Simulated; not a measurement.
# O2, PBE: a self-consistent calculation at fixed positions

Program: an electronic-structure code (development build), plane waves with its own PAW datasets. The system is an isolated atom, molecule or cluster in a periodic box.

## Input

Lengths are in Å, energies in eV and positions fractional. Keys for the starting density, mixing and convergence are left out.

```yaml
crystal:
  lattice:
    - [6.422106, 0.0, 0.0]
    - [0.0, 9.525432, 0.0]
    - [0.0, 0.0, 9.811631]
  atoms:
    - { symbol: O, position: [0.346057, 0.886807, 0.835037] }
    - { symbol: O, position: [0.315751, 0.768185, 0.723814] }
kpoints:
  mp_grid: { grid: [1, 1, 1], shift: [0.0, 0.0, 0.0] }
magnetization:
  spin_polarized: false
scf:
  occupations: { method: fermi_dirac }
  lower_state_search: "off"
hamiltonian:
  pseudopotentials: { kind: paw }
  xc: pbe
basis:
  ecutwfc: 420
```

## Result

- Free energy: -1126.8758 eV per cell, -563.4379 eV per atom (its zero depends on the PAW datasets)
- Energy extrapolated to zero smearing: -1126.7372 eV per cell
- Valence electrons: 12
- k-points at the start of the run: 1
- Spin: not polarised

Electrons near each atom are the smooth valence density's integral over a sphere (radii in Å: O 0.95). The spheres may overlap, only waves up to 11 Å⁻¹ are summed, and the values aren't ionic charges.

| Atom | Electrons |
|---|---|
| O 1 | 5.18 |
| O 2 | 5.18 |

Long-wave Fourier components of the smooth valence density, as its integral over the cell times exp(-iG·r), in electrons:

| h k l | d, Å | Re | Im |
|---|---|---|---|
| 0 0 1 | 9.812 | 2.00 | 10.7 |
| 0 1 0 | 9.525 | 5.03 | 9.51 |
| 0 1 1 | 6.834 | -6.56 | 5.22 |
| 0 1 -1 | 6.834 | 10.6 | -3.31 |
| 1 0 0 | 6.422 | -5.34 | -9.58 |
| 1 0 1 | 5.373 | 7.39 | -6.14 |
| 1 0 -1 | 5.373 | -9.76 | 3.27 |
| 1 1 0 | 5.325 | 5.16 | -7.95 |
| 1 -1 0 | 5.325 | -10.2 | 0.22 |
| 0 0 2 | 4.906 | -7.44 | 2.88 |
| 0 2 0 | 4.763 | -4.27 | 6.28 |
| 1 1 1 | 4.680 | 6.51 | 2.68 |
| 1 1 -1 | 4.680 | -7.37 | -7.00 |
| 1 -1 1 | 4.680 | -2.09 | -9.99 |

This state isn't known to be the ground state.
